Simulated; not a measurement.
# Pd2Sc3, HSE06: a self-consistent calculation at fixed positions

Program: an electronic-structure code (development build), plane waves with its own PAW datasets. The cell is a crystal's, with a point defect. It was generated, and needn't be a real material.

## Input

Lengths are in Å, energies in eV and positions fractional. Keys for the starting density, mixing and convergence are left out.

```yaml
crystal:
  lattice:
    - [0.117291, 0.017882, 5.05693]
    - [3.260125, -3.254928, 2.589905]
    - [3.138242, 3.250337, -2.444923]
  atoms:
    - { symbol: Pd, position: [0.238118, 0.008835, 0.994258] }
    - { symbol: Pd, position: [0.734417, 0.017276, 0.998951] }
    - { symbol: Sc, position: [0.658918, 0.506351, 0.828543] }
    - { symbol: Sc, position: [0.166271, 0.177815, 0.503363] }
    - { symbol: Sc, position: [0.331629, 0.500316, 0.169362] }
kpoints:
  mp_grid: { grid: [3, 2, 2], shift: [0, 0, 0] }
magnetization:
  spin_polarized: false
scf:
  occupations: { method: fermi_dirac }
hamiltonian:
  pseudopotentials: { kind: paw }
  xc: hse06
basis:
  ecutwfc: 420
```

## Result

The hybrid ran on the mesh above. Its free energy and density were then corrected to a 5×4×4 mesh, by adding the change that a PBE run showed between the two meshes.

- Free energy: -20359.3176 eV per cell, -4071.8635 eV per atom (its zero depends on the PAW datasets)
- Valence electrons: 69
- k-points at the start of the run: 8
- Spin: not polarised

Electrons near each atom are the smooth valence density's integral over a sphere (radii in Å: Pd 1.40, Sc 1.40). The spheres may overlap, only waves up to 11 Å⁻¹ are summed, and the values aren't ionic charges.

| Atom | Electrons |
|---|---|
| Pd 1 | 17.67 |
| Pd 2 | 17.65 |
| Sc 3 | 9.61 |
| Sc 4 | 9.47 |
| Sc 5 | 9.62 |

Long-wave Fourier components of the smooth valence density, as its integral over the cell times exp(-iG·r), in electrons:

| h k l | d, Å | Re | Im |
|---|---|---|---|
| 0 1 0 | 4.570 | 16.6 | -9.51 |
| 0 0 1 | 4.562 | 29.3 | 0.86 |
| 1 1 0 | 4.056 | 3.79 | -6.26 |
| 1 0 0 | 4.008 | -4.38 | -6.78 |
| 1 1 -1 | 3.981 | -3.76 | 6.34 |
| 1 0 -1 | 3.879 | 2.86 | 6.41 |
| 0 1 -1 | 3.261 | 15.5 | 3.38 |
| 0 1 1 | 3.197 | 15.1 | 4.39 |
| 1 0 1 | 2.547 | -13.2 | 4.17 |
| 1 1 1 | 2.543 | 14.4 | 4.43 |
| 1 2 0 | 2.539 | -9.76 | 0.70 |
| 1 2 -1 | 2.536 | 11.7 | -0.74 |
| 2 1 -1 | 2.526 | -3.78 | -1.28 |
| 1 -1 0 | 2.504 | 10.3 | 0.52 |

This state isn't known to be the ground state.
